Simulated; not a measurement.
# YPd2Si2, r2SCAN: a self-consistent calculation at fixed positions

Program: an electronic-structure code (development build), plane waves with its own PAW datasets. The cell is a known structure type with other elements put in, then strained and with its atoms displaced. It was generated, and needn't be a real material.

## Input

Lengths are in Å, energies in eV and positions fractional. Keys for the starting density, mixing and convergence are left out.

```yaml
crystal:
  lattice:
    - [-0.030383, 4.182378, -0.064758]
    - [4.193967, -0.030383, -0.077915]
    - [2.177755, 2.155756, -5.088282]
  atoms:
    - { symbol: "Y", position: [0.039887, 0.033358, 0.023665] }
    - { symbol: Pd, position: [0.670332, 0.202839, 0.540577] }
    - { symbol: Pd, position: [0.300006, 0.750277, 0.469192] }
    - { symbol: Si, position: [0.365394, 0.391225, 0.260228] }
    - { symbol: Si, position: [0.625601, 0.628229, 0.750803] }
kpoints:
  mp_grid: { grid: [5, 5, 4], shift: [0.0, 0.0, 0.0] }
magnetization:
  spin_polarized: false
scf:
  occupations: { method: tetrahedron }
  lower_state_search: "off"
hamiltonian:
  pseudopotentials: { kind: paw }
  xc: r2scan
basis:
  ecutwfc: 500
```

## Result

- Free energy: -19113.3039 eV per cell, -3822.6608 eV per atom (its zero depends on the PAW datasets)
- Valence electrons: 55
- k-points at the start of the run: 51
- Spin: not polarised

Electrons near each atom are the smooth valence density's integral over a sphere (radii in Å: Y 1.40, Pd 1.40, Si 1.40). The spheres may overlap, only waves up to 11 Å⁻¹ are summed, and the values aren't ionic charges.

| Atom | Electrons |
|---|---|
| Y 1 | 8.80 |
| Pd 2 | 17.70 |
| Pd 3 | 17.69 |
| Si 4 | 3.75 |
| Si 5 | 3.71 |

Long-wave Fourier components of the smooth valence density, as its integral over the cell times exp(-iG·r), in electrons:

| h k l | d, Å | Re | Im |
|---|---|---|---|
| 0 0 1 | 5.012 | -21.9 | -0.28 |
| 0 1 1 | 3.920 | 5.91 | -1.92 |
| 1 0 1 | 3.903 | 8.51 | -2.33 |
| 0 1 0 | 3.816 | 7.80 | -0.64 |
| 1 0 0 | 3.816 | -6.95 | -2.77 |
| 1 -1 0 | 2.983 | -15.2 | 1.23 |
| 1 1 1 | 2.937 | -15.1 | -7.60 |
| 0 1 2 | 2.663 | -1.24 | -2.90 |
| 1 0 2 | 2.652 | 5.69 | -2.34 |
| 1 1 2 | 2.590 | 23.0 | 0.72 |
| 1 0 -1 | 2.571 | 17.0 | 1.10 |
| 1 -1 -1 | 2.568 | 22.0 | -0.01 |
| 0 1 -1 | 2.566 | -2.28 | -1.62 |
| 1 -1 1 | 2.558 | 24.3 | -2.53 |

This state isn't known to be the ground state.
